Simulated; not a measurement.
# Ge6La3, a composed functional: a self-consistent calculation at fixed positions

Program: an electronic-structure code (development build), plane waves with its own PAW datasets. The cell is a known structure type with other elements put in, at an estimated volume. It was generated, and needn't be a real material.

## Input

Lengths are in Å, energies in eV and positions fractional. Keys for the starting density, mixing and convergence are left out.

```yaml
crystal:
  lattice:
    - [2.683238, 4.647501, 0.0]
    - [-2.683238, 4.647501, 0.0]
    - [0.0, 0.0, 7.31397]
  atoms:
    - { symbol: Ge, position: [0.164, 0.164, 0.5] }
    - { symbol: Ge, position: [0.836, 0.328, 0.83333] }
    - { symbol: Ge, position: [0.672, 0.164, 0.16667] }
    - { symbol: Ge, position: [0.836, 0.836, 0.5] }
    - { symbol: Ge, position: [0.164, 0.672, 0.83333] }
    - { symbol: Ge, position: [0.328, 0.836, 0.16667] }
    - { symbol: La, position: [0.5, 0.5, 0.5] }
    - { symbol: La, position: [0.5, 0.0, 0.83333] }
    - { symbol: La, position: [0.0, 0.5, 0.16667] }
kpoints:
  mp_grid: { grid: [2, 2, 2], shift: [0, 0, 0] }
magnetization:
  spin_polarized: false
scf:
  occupations: { method: gaussian, width: 0.0608 }
hamiltonian:
  pseudopotentials: { kind: paw }
  xc:
    exchange: pbe
    correlation: pbe
    exx: { coeff: 0.473, omega: 0.167 }
basis:
  ecutwfc: 420
```

## Result

The hybrid ran on the mesh above. Its free energy and density were then corrected to a 4×4×3 mesh, by adding the change that a PBE run showed between the two meshes.

- Free energy: -44556.6088 eV per cell, -4950.7343 eV per atom (its zero depends on the PAW datasets)
- Valence electrons: 117
- k-points at the start of the run: 4
- Spin: not polarised

Electrons near each atom are the smooth valence density's integral over a sphere (radii in Å: Ge 1.40, La 1.40). The spheres may overlap, only waves up to 11 Å⁻¹ are summed, and the values aren't ionic charges.

| Atom | Electrons |
|---|---|
| Ge 1 | 12.93 |
| Ge 2 | 12.93 |
| Ge 3 | 12.93 |
| Ge 4 | 12.93 |
| Ge 5 | 12.93 |
| Ge 6 | 12.93 |
| La 7 | 8.46 |
| La 8 | 8.46 |
| La 9 | 8.46 |

Long-wave Fourier components of the smooth valence density, as its integral over the cell times exp(-iG·r), in electrons:

| h k l | d, Å | Re | Im |
|---|---|---|---|
| 1 1 0 | 4.647 | 6.17 | 0.00 |
| 0 1 0 | 4.647 | 6.17 | 0.00 |
| 1 0 0 | 4.647 | 6.17 | 0.00 |
| 1 1 1 | 3.923 | 10.0 | 0.00 |
| 1 1 -1 | 3.923 | 10.0 | 0.00 |
| 0 1 1 | 3.923 | -5.00 | -8.67 |
| 0 1 -1 | 3.923 | -5.00 | 8.67 |
| 1 0 1 | 3.923 | -5.00 | 8.67 |
| 1 0 -1 | 3.923 | -5.00 | -8.67 |
| 1 1 2 | 2.874 | -11.3 | 0.00 |
| 1 1 -2 | 2.874 | -11.3 | 0.00 |
| 0 1 2 | 2.874 | 5.66 | -9.80 |
| 0 1 -2 | 2.874 | 5.66 | 9.80 |
| 1 0 2 | 2.874 | 5.66 | 9.80 |

This state isn't known to be the ground state.
